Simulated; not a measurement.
# YS2Cs, PBE0 with spin-orbit coupling: a self-consistent calculation at fixed positions

Program: an electronic-structure code (development build), plane waves with its own PAW datasets. The cell is a known structure type with other elements put in, then strained and with its atoms displaced. It was generated, and needn't be a real material.

## Input

Lengths are in Å, energies in eV and positions fractional. Keys for the starting density, mixing and convergence are left out.

```yaml
crystal:
  lattice:
    - [2.115133, 3.516571, -0.002059]
    - [-2.085536, 3.499484, 0.007878]
    - [-0.02816, -2.3325, 7.605302]
  atoms:
    - { symbol: "Y", position: [0.494814, 0.490481, 0.494354] }
    - { symbol: S, position: [0.233576, 0.229011, 0.697545] }
    - { symbol: S, position: [0.74998, 0.766679, 0.302449] }
    - { symbol: Cs, position: [0.993994, 0.998882, 0.991306] }
kpoints:
  mp_grid: { grid: [3, 3, 1], shift: [0, 0, 0] }
magnetization:
  noncollinear: true
  spin_orbit: true
scf:
  occupations: { method: fermi_dirac }
hamiltonian:
  pseudopotentials: { kind: paw_fr }
  xc: pbe0
basis:
  ecutwfc: 420
```

## Result

The hybrid ran on the mesh above. Its free energy and density were then corrected to a 5×5×3 mesh, by adding the change that a PBE run showed between the two meshes.

- Free energy: -11336.2610 eV per cell, -2834.0653 eV per atom (its zero depends on the PAW datasets)
- Valence electrons: 32
- k-points at the start of the run: 5
- Spin: spinor wavefunctions, with every site's spin moment under 0.01 μB

Electrons near each atom are the smooth valence density's integral over a sphere (radii in Å: Y 1.40, S 1.32, Cs 1.40). The spheres may overlap, only waves up to 11 Å⁻¹ are summed, and the values aren't ionic charges.

| Atom | Electrons |
|---|---|
| Y 1 | 8.70 |
| S 2 | 5.40 |
| S 3 | 5.41 |
| Cs 4 | 6.74 |

Long-wave Fourier components of the smooth valence density, as its integral over the cell times exp(-iG·r), in electrons:

| h k l | d, Å | Re | Im |
|---|---|---|---|
| 0 0 1 | 7.607 | -5.57 | 0.08 |
| 0 0 2 | 3.804 | 4.93 | 0.93 |
| 1 0 0 | 3.571 | -1.71 | -0.03 |
| 0 1 0 | 3.550 | -1.23 | -0.33 |
| 1 1 -1 | 3.466 | -0.96 | -0.30 |
| 1 0 -1 | 3.451 | 3.37 | -0.42 |
| 0 1 -1 | 3.420 | 3.23 | -0.12 |
| 1 1 0 | 3.355 | 3.13 | 0.29 |
| 1 0 1 | 3.050 | 13.6 | 0.91 |
| 0 1 1 | 3.046 | 13.4 | 0.75 |
| 1 1 -2 | 2.986 | 12.8 | 0.24 |
| 1 0 -2 | 2.839 | 0.56 | 0.15 |
| 0 1 -2 | 2.815 | 0.23 | -0.17 |
| 1 1 1 | 2.784 | 0.01 | -0.22 |

This state isn't known to be the ground state.
